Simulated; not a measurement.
# La3Co2F6, r2SCAN: a self-consistent calculation at fixed positions

Program: an electronic-structure code (development build), plane waves with its own PAW datasets. The cell is a known structure type with other elements put in, at an estimated volume. It was generated, and needn't be a real material.

## Input

Lengths are in Å, energies in eV and positions fractional. Keys for the starting density, mixing and convergence are left out.

```yaml
crystal:
  lattice:
    - [0.0, 4.1463278, 0.0]
    - [4.1463278, 0.0, 0.0]
    - [2.0731639, 2.0731639, -10.09020721]
  atoms:
    - { symbol: La, position: [0.5, 0.5, 0.0] }
    - { symbol: La, position: [0.317, 0.317, 0.366] }
    - { symbol: La, position: [0.683, 0.683, 0.634] }
    - { symbol: Co, position: [0.0826, 0.0826, 0.8348] }
    - { symbol: Co, position: [0.9174, 0.9174, 0.1652] }
    - { symbol: F, position: [0.75, 0.25, 0.5] }
    - { symbol: F, position: [0.25, 0.75, 0.5] }
    - { symbol: F, position: [0.5838, 0.0838, 0.8324] }
    - { symbol: F, position: [0.0838, 0.5838, 0.8324] }
    - { symbol: F, position: [0.4162, 0.9162, 0.1676] }
    - { symbol: F, position: [0.9162, 0.4162, 0.1676] }
kpoints:
  mp_grid: { grid: [5, 5, 2], shift: [0.5, 0.5, 0.5] }
magnetization:
  spin_polarized: false
scf:
  occupations: { method: gaussian, width: 0.2713 }
  lower_state_search: "off"
hamiltonian:
  pseudopotentials: { kind: paw }
  xc: r2scan
basis:
  ecutwfc: 500
```

## Result

- Free energy: -33922.9126 eV per cell, -3083.9011 eV per atom (its zero depends on the PAW datasets)
- Energy extrapolated to zero smearing: -33922.7483 eV per cell
- Valence electrons: 109
- k-points at the start of the run: 15
- Spin: not polarised

Electrons near each atom are the smooth valence density's integral over a sphere (radii in Å: La 1.40, Co 1.39, F 0.96). The spheres may overlap, only waves up to 11 Å⁻¹ are summed, and the values aren't ionic charges.

| Atom | Electrons |
|---|---|
| La 1 | 8.16 |
| La 2 | 8.15 |
| La 3 | 8.15 |
| Co 4 | 16.57 |
| Co 5 | 16.57 |
| F 6 | 6.77 |
| F 7 | 6.77 |
| F 8 | 6.74 |
| F 9 | 6.74 |
| F 10 | 6.74 |
| F 11 | 6.74 |

Long-wave Fourier components of the smooth valence density, as its integral over the cell times exp(-iG·r), in electrons:

| h k l | d, Å | Re | Im |
|---|---|---|---|
| 0 0 1 | 10.090 | 13.4 | 0.00 |
| 0 0 2 | 5.045 | -9.22 | 0.00 |
| 0 1 0 | 4.061 | 14.2 | 0.00 |
| 0 1 1 | 4.061 | 14.2 | 0.00 |
| 1 0 0 | 4.061 | 14.2 | 0.00 |
| 1 0 1 | 4.061 | 14.2 | 0.00 |
| 0 1 2 | 3.530 | 4.85 | 0.00 |
| 0 1 -1 | 3.530 | 4.84 | 0.00 |
| 1 0 2 | 3.530 | 4.85 | 0.00 |
| 1 0 -1 | 3.530 | 4.84 | 0.00 |
| 0 0 3 | 3.363 | -47.9 | 0.00 |
| 1 1 1 | 2.932 | 4.68 | 0.00 |
| 1 -1 0 | 2.932 | 4.68 | 0.00 |
| 0 1 3 | 2.892 | -31.1 | 0.00 |

This state isn't known to be the ground state.
